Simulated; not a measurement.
# RuFe, PBE: a self-consistent calculation at fixed positions

Program: an electronic-structure code (development build), plane waves with its own PAW datasets. The cell is a known structure type with other elements put in, then strained and with its atoms displaced. It was generated, and needn't be a real material.

## Input

Lengths are in Å, energies in eV and positions fractional. Keys for the starting density, mixing and convergence are left out.

```yaml
crystal:
  lattice:
    - [3.002062, -0.025457, 0.000373]
    - [-0.025457, 3.044499, 0.051846]
    - [0.000373, 0.051846, 3.004078]
  atoms:
    - { symbol: Ru, position: [0.020598, 0.981085, 0.022817] }
    - { symbol: Fe, position: [0.409433, 0.482969, 0.488043] }
kpoints:
  mp_grid: { grid: [6, 6, 6], shift: [0.5, 0.5, 0.0] }
magnetization:
  spin_polarized: false
scf:
  occupations: { method: fermi_dirac }
  lower_state_search: "off"
hamiltonian:
  pseudopotentials: { kind: paw }
  xc: pbe
basis:
  ecutwfc: 420
```

## Result

- Free energy: -10357.9946 eV per cell, -5178.9973 eV per atom (its zero depends on the PAW datasets)
- Energy extrapolated to zero smearing: -10357.9029 eV per cell
- Valence electrons: 32
- k-points at the start of the run: 108
- Spin: not polarised

Electrons near each atom are the smooth valence density's integral over a sphere (radii in Å: Ru 1.40, Fe 1.40). The spheres may overlap, only waves up to 11 Å⁻¹ are summed, and the values aren't ionic charges.

| Atom | Electrons |
|---|---|
| Ru 1 | 15.19 |
| Fe 2 | 15.98 |

Long-wave Fourier components of the smooth valence density, as its integral over the cell times exp(-iG·r), in electrons:

| h k l | d, Å | Re | Im |
|---|---|---|---|
| 0 1 0 | 3.043 | -1.79 | -0.08 |
| 0 0 1 | 3.003 | -1.88 | -2.26 |
| 1 0 0 | 3.002 | -0.09 | -7.47 |
| 0 1 1 | 2.175 | 15.4 | 1.48 |
| 1 -1 0 | 2.155 | 14.3 | 2.42 |
| 1 0 1 | 2.124 | 13.1 | 3.62 |
| 1 0 -1 | 2.122 | 14.1 | 4.28 |
| 1 1 0 | 2.119 | 13.2 | 5.46 |
| 0 1 -1 | 2.102 | 14.7 | 1.89 |
| 1 -1 -1 | 1.771 | -2.23 | -3.25 |
| 1 1 1 | 1.752 | -0.85 | -5.64 |
| 1 -1 1 | 1.732 | -2.09 | -5.32 |
| 1 1 -1 | 1.712 | -1.58 | -3.41 |
| 0 2 0 | 1.521 | 9.04 | 2.04 |

This state isn't known to be the ground state.
